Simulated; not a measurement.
# Sn4Pt, r2SCANh: a self-consistent calculation at fixed positions

Program: an electronic-structure code (development build), plane waves with its own PAW datasets. The cell is a known structure type with other elements put in, at an estimated volume. It was generated, and needn't be a real material.

## Input

Lengths are in Å, energies in eV and positions fractional. Keys for the starting density, mixing and convergence are left out.

```yaml
crystal:
  lattice:
    - [-3.090334, 3.090334, 3.090334]
    - [3.090334, -3.090334, 3.090334]
    - [3.090334, 3.090334, -3.090334]
  atoms:
    - { symbol: Sn, position: [0.5, 0.5, 0.5] }
    - { symbol: Sn, position: [0.5, 0.0, 0.0] }
    - { symbol: Sn, position: [0.0, 0.0, 0.5] }
    - { symbol: Sn, position: [0.0, 0.5, 0.0] }
    - { symbol: Pt, position: [0.0, 0.0, 0.0] }
kpoints:
  mp_grid: { grid: [3, 3, 3], shift: [0, 0, 0] }
magnetization:
  spin_polarized: false
scf:
  occupations: { method: fermi_dirac }
hamiltonian:
  pseudopotentials: { kind: paw }
  xc: r2scanh
basis:
  ecutwfc: 500
```

## Result

The hybrid ran on the mesh above. Its free energy and density were then corrected to a 4×4×4 mesh, by adding the change that an r2SCAN run showed between the two meshes.

- Free energy: -36688.6874 eV per cell, -7337.7375 eV per atom (its zero depends on the PAW datasets)
- Valence electrons: 74
- k-points at the start of the run: 4
- Spin: not polarised

Electrons near each atom are the smooth valence density's integral over a sphere (radii in Å: Sn 1.40, Pt 1.40). The spheres may overlap, only waves up to 11 Å⁻¹ are summed, and the values aren't ionic charges.

| Atom | Electrons |
|---|---|
| Sn 1 | 12.31 |
| Sn 2 | 12.31 |
| Sn 3 | 12.31 |
| Sn 4 | 12.31 |
| Pt 5 | 17.40 |

Long-wave Fourier components of the smooth valence density, as the integral over the cell of the density times exp(-iG·r), in electrons:

| h k l | d, Å | Re | Im |
|---|---|---|---|
| 1 0 0 | 4.370 | 14.0 | 0.00 |
| 0 0 1 | 4.370 | 14.0 | 0.00 |
| 0 1 0 | 4.370 | 14.0 | 0.00 |
| 0 1 -1 | 4.370 | 14.0 | 0.00 |
| 1 0 -1 | 4.370 | 14.0 | 0.00 |
| 1 -1 0 | 4.370 | 14.0 | 0.00 |
| 1 1 -1 | 3.090 | -22.1 | 0.00 |
| 1 -1 1 | 3.090 | -22.1 | 0.00 |
| 1 -1 -1 | 3.090 | -22.1 | 0.00 |
| 1 1 0 | 2.523 | 9.08 | 0.00 |
| 0 1 1 | 2.523 | 9.08 | 0.00 |
| 0 1 -2 | 2.523 | 9.08 | 0.00 |
| 0 2 -1 | 2.523 | 9.08 | 0.00 |
| 1 0 1 | 2.523 | 9.08 | 0.00 |

This state isn't known to be the ground state.
